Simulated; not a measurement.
# Zn2Au, LDA: a self-consistent calculation at fixed positions

Program: an electronic-structure code (development build), plane waves with its own PAW datasets. The cell is a known structure type with other elements put in, then strained and with its atoms displaced. It was generated, and needn't be a real material.

## Input

Lengths are in Å, energies in eV and positions fractional. Keys for the starting density, mixing and convergence are left out.

```yaml
crystal:
  lattice:
    - [3.637175, 0.004088, -0.0107]
    - [-1.815047, 3.133244, 0.016522]
    - [-0.011995, 0.014461, 4.065363]
  atoms:
    - { symbol: Zn, position: [0.208209, 0.609853, 0.449454] }
    - { symbol: Zn, position: [0.647197, 0.224099, 0.532809] }
    - { symbol: Au, position: [0.040847, 0.005915, 0.005464] }
kpoints:
  mp_grid: { grid: [6, 6, 5], shift: [0.0, 0.5, 0.0] }
magnetization:
  spin_polarized: false
scf:
  occupations: { method: gaussian, width: 0.1368 }
  lower_state_search: "off"
hamiltonian:
  pseudopotentials: { kind: paw }
  xc: lda
basis:
  ecutwfc: 420
```

## Result

- Free energy: -19354.1951 eV per cell, -6451.3984 eV per atom (its zero depends on the PAW datasets)
- Energy extrapolated to zero smearing: -19354.1904 eV per cell
- Valence electrons: 43
- k-points at the start of the run: 90
- Spin: not polarised

Electrons near each atom are the smooth valence density's integral over a sphere (radii in Å: Zn 1.40, Au 1.40). The spheres may overlap, only waves up to 11 Å⁻¹ are summed, and the values aren't ionic charges.

| Atom | Electrons |
|---|---|
| Zn 1 | 12.37 |
| Zn 2 | 12.31 |
| Au 3 | 17.84 |

Long-wave Fourier components of the smooth valence density, as its integral over the cell times exp(-iG·r), in electrons:

| h k l | d, Å | Re | Im |
|---|---|---|---|
| 0 0 1 | 4.065 | -4.24 | -1.54 |
| 1 0 0 | 3.149 | 8.87 | -4.54 |
| 1 -1 0 | 3.143 | -2.84 | -1.66 |
| 0 1 0 | 3.135 | 6.91 | -3.48 |
| 1 -1 -1 | 2.497 | 19.8 | -3.06 |
| 1 0 -1 | 2.491 | 15.4 | 0.40 |
| 0 1 1 | 2.491 | 16.9 | 4.05 |
| 1 0 1 | 2.488 | 8.26 | -3.31 |
| 1 -1 1 | 2.476 | 23.6 | -2.58 |
| 0 1 -1 | 2.474 | 10.9 | 0.63 |
| 0 0 2 | 2.033 | 18.3 | 0.74 |
| 2 -1 0 | 1.819 | 12.5 | 0.26 |
| 1 1 0 | 1.814 | 12.0 | 7.74 |
| 1 -2 0 | 1.810 | 13.4 | -6.16 |

This state isn't known to be the ground state.
